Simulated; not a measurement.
# Cl, PBE: a self-consistent calculation at fixed positions

Program: an electronic-structure code (development build), plane waves with its own PAW datasets. The system is an isolated atom, molecule or cluster in a periodic box.

## Input

Lengths are in Å, energies in eV and positions fractional. Keys for the starting density, mixing and convergence are left out.

```yaml
crystal:
  lattice:
    - [9.756377, 0.0, 0.0]
    - [0.0, 9.943972, 0.0]
    - [0.0, 0.0, 9.682939]
  atoms:
    - { symbol: Cl, position: [0.5, 0.5, 0.5], spin: 1.0 }
kpoints:
  mp_grid: { grid: [1, 1, 1], shift: [0.0, 0.0, 0.0] }
magnetization:
  spin_polarized: true
scf:
  occupations: { method: gaussian, width: 0.012 }
hamiltonian:
  pseudopotentials: { kind: paw }
  xc: pbe
basis:
  ecutwfc: 420
```

## Result

- Free energy: -1078.0156 eV per cell, -1078.0156 eV per atom (its zero depends on the PAW datasets)
- Energy extrapolated to zero smearing: -1078.0156 eV per cell
- Valence electrons: 7
- k-points at the start of the run: 1
- Spin: collinear
- Total spin moment of the cell: about 1.0 μB

Electrons near each atom are the smooth valence density's integral over a sphere (radii in Å: Cl 1.28). The spheres may overlap, only waves up to 11 Å⁻¹ are summed, and the values aren't ionic charges. The spin moments are the program's own, from other spheres that don't overlap.

| Atom | Electrons | Spin moment, μB |
|---|---|---|
| Cl 1 | 5.82 | 1.00 |

Long-wave Fourier components of the smooth valence density, as its integral over the cell times exp(-iG·r), in electrons:

| h k l | d, Å | Re | Im |
|---|---|---|---|
| 0 1 0 | 9.944 | -6.51 | 0.00 |
| 1 0 0 | 9.756 | -6.49 | 0.00 |
| 0 0 1 | 9.683 | -6.57 | 0.00 |
| 1 1 0 | 6.964 | 6.04 | 0.00 |
| 1 -1 0 | 6.964 | 6.04 | 0.00 |
| 0 1 1 | 6.937 | 6.11 | 0.00 |
| 0 1 -1 | 6.937 | 6.11 | 0.00 |
| 1 0 1 | 6.873 | 6.09 | 0.00 |
| 1 0 -1 | 6.873 | 6.09 | 0.00 |
| 1 1 1 | 5.654 | -5.67 | 0.00 |
| 1 1 -1 | 5.654 | -5.67 | 0.00 |
| 1 -1 1 | 5.654 | -5.67 | 0.00 |
| 1 -1 -1 | 5.654 | -5.67 | 0.00 |
| 0 2 0 | 4.972 | 5.25 | 0.00 |

This state isn't known to be the ground state.
